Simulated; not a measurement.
# Pt4Ge8, r2SCAN: a self-consistent calculation at fixed positions

Program: an electronic-structure code (development build), plane waves with its own PAW datasets. The cell is a known structure type with other elements put in, at an estimated volume. It was generated, and needn't be a real material.

## Input

Lengths are in Å, energies in eV and positions fractional. Keys for the starting density, mixing and convergence are left out.

```yaml
crystal:
  lattice:
    - [5.915863, 0.0, 0.0]
    - [0.0, 5.915863, 0.0]
    - [0.0, 0.0, 5.915863]
  atoms:
    - { symbol: Pt, position: [0.0, 0.0, 0.0] }
    - { symbol: Pt, position: [0.5, 0.0, 0.5] }
    - { symbol: Pt, position: [0.5, 0.5, 0.0] }
    - { symbol: Pt, position: [0.0, 0.5, 0.5] }
    - { symbol: Ge, position: [0.386, 0.386, 0.386] }
    - { symbol: Ge, position: [0.114, 0.614, 0.886] }
    - { symbol: Ge, position: [0.886, 0.114, 0.614] }
    - { symbol: Ge, position: [0.614, 0.886, 0.114] }
    - { symbol: Ge, position: [0.614, 0.614, 0.614] }
    - { symbol: Ge, position: [0.886, 0.386, 0.114] }
    - { symbol: Ge, position: [0.114, 0.886, 0.386] }
    - { symbol: Ge, position: [0.386, 0.114, 0.886] }
kpoints:
  mp_grid: { grid: [3, 3, 3], shift: [0.0, 0.0, 0.0] }
magnetization:
  spin_polarized: false
scf:
  occupations: { method: fermi_dirac }
  lower_state_search: "off"
hamiltonian:
  pseudopotentials: { kind: paw }
  xc: r2scan
basis:
  ecutwfc: 500
```

## Result

- Free energy: -84572.4203 eV per cell, -7047.7017 eV per atom (its zero depends on the PAW datasets)
- Energy extrapolated to zero smearing: -84572.3259 eV per cell
- Valence electrons: 184
- k-points at the start of the run: 4
- Spin: not polarised

Electrons near each atom are the smooth valence density's integral over a sphere (radii in Å: Pt 1.40, Ge 1.40). The spheres may overlap, only waves up to 11 Å⁻¹ are summed, and the values aren't ionic charges.

| Atom | Electrons |
|---|---|
| Pt 1 | 17.45 |
| Pt 2 | 17.45 |
| Pt 3 | 17.45 |
| Pt 4 | 17.45 |
| Ge 5 | 13.21 |
| Ge 6 | 13.21 |
| Ge 7 | 13.21 |
| Ge 8 | 13.21 |
| Ge 9 | 13.21 |
| Ge 10 | 13.21 |
| Ge 11 | 13.21 |
| Ge 12 | 13.21 |

Long-wave Fourier components of the smooth valence density, as the integral over the cell of the density times exp(-iG·r), in electrons:

| h k l | d, Å | Re | Im |
|---|---|---|---|
| 1 1 1 | 3.416 | 13.0 | 0.00 |
| 1 1 -1 | 3.416 | 13.0 | 0.00 |
| 1 -1 1 | 3.416 | 13.0 | 0.00 |
| 1 -1 -1 | 3.416 | 13.0 | 0.00 |
| 0 0 2 | 2.958 | 53.7 | 0.00 |
| 0 2 0 | 2.958 | 53.7 | 0.00 |
| 2 0 0 | 2.958 | 53.7 | 0.00 |
| 0 2 1 | 2.646 | 46.5 | 0.00 |
| 0 2 -1 | 2.646 | -46.5 | 0.00 |
| 1 0 2 | 2.646 | 46.5 | 0.00 |
| 1 0 -2 | 2.646 | -46.5 | 0.00 |
| 2 1 0 | 2.646 | 46.5 | 0.00 |
| 2 -1 0 | 2.646 | -46.5 | 0.00 |
| 1 1 2 | 2.415 | -32.9 | 0.00 |

This state isn't known to be the ground state.
